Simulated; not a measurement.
# Cd6P4, a composed functional: a self-consistent calculation at fixed positions

Program: an electronic-structure code (development build), plane waves with its own PAW datasets. The cell is disordered. It was generated, and needn't be a real material.

## Input

Lengths are in Å, energies in eV and positions fractional. Keys for the starting density, mixing and convergence are left out.

```yaml
crystal:
  lattice:
    - [5.776819, -0.437044, -0.034882]
    - [0.507405, 6.006558, -0.222133]
    - [-0.234257, -0.657849, 6.913466]
  atoms:
    - { symbol: Cd, position: [0.490478, 0.189731, 0.505665] }
    - { symbol: Cd, position: [0.455411, 0.183519, 0.958534] }
    - { symbol: Cd, position: [0.466794, 0.674598, 0.381688] }
    - { symbol: Cd, position: [0.960161, 0.017375, 0.83366] }
    - { symbol: Cd, position: [0.273033, 0.592627, 0.774147] }
    - { symbol: Cd, position: [0.883901, 0.300501, 0.232681] }
    - { symbol: P, position: [0.944328, 0.705373, 0.489643] }
    - { symbol: P, position: [0.64608, 0.763599, 0.024357] }
    - { symbol: P, position: [0.072466, 0.73116, 0.138884] }
    - { symbol: P, position: [0.804016, 0.451719, 0.766593] }
kpoints:
  mp_grid: { grid: [3, 3, 3], shift: [0.5, 0.0, 0.0] }
magnetization:
  spin_polarized: false
scf:
  occupations: { method: gaussian, width: 0.0479 }
  lower_state_search: "off"
hamiltonian:
  pseudopotentials: { kind: paw }
  xc:
    exchange: { pbe: { weight: 1.0, kappa: 0.811, mu: 0.1803 } }
    correlation: pbe
basis:
  ecutwfc: 420
```

## Result

- Free energy: -52327.5249 eV per cell, -5232.7525 eV per atom (its zero depends on the PAW datasets)
- Energy extrapolated to zero smearing: -52327.5223 eV per cell
- Valence electrons: 140
- k-points at the start of the run: 14
- Spin: not polarised

Electrons near each atom are the smooth valence density's integral over a sphere (radii in Å: Cd 1.40, P 1.39). The spheres may overlap, only waves up to 11 Å⁻¹ are summed, and the values aren't ionic charges.

| Atom | Electrons |
|---|---|
| Cd 1 | 18.61 |
| Cd 2 | 18.63 |
| Cd 3 | 18.64 |
| Cd 4 | 18.66 |
| Cd 5 | 18.67 |
| Cd 6 | 18.60 |
| P 7 | 4.17 |
| P 8 | 4.20 |
| P 9 | 4.16 |
| P 10 | 4.15 |

Long-wave Fourier components of the smooth valence density, as its integral over the cell times exp(-iG·r), in electrons:

| h k l | d, Å | Re | Im |
|---|---|---|---|
| 0 0 1 | 6.883 | 2.88 | 8.74 |
| 0 1 0 | 5.978 | -1.89 | -15.8 |
| 1 0 0 | 5.790 | -18.3 | -4.73 |
| 0 1 -1 | 4.845 | 16.9 | -19.6 |
| 1 0 -1 | 4.501 | 0.21 | -3.81 |
| 1 0 1 | 4.364 | 37.5 | 5.04 |
| 0 1 1 | 4.242 | 7.13 | 0.65 |
| 1 1 0 | 4.169 | 22.5 | 14.5 |
| 1 -1 0 | 4.149 | -9.61 | 6.80 |
| 1 1 -1 | 3.764 | 33.9 | -2.07 |
| 1 -1 1 | 3.669 | 9.21 | 12.1 |
| 1 -1 -1 | 3.448 | 1.00 | -17.1 |
| 0 0 2 | 3.441 | -5.15 | 32.5 |
| 1 1 1 | 3.396 | -33.3 | 12.3 |

This state isn't known to be the ground state.
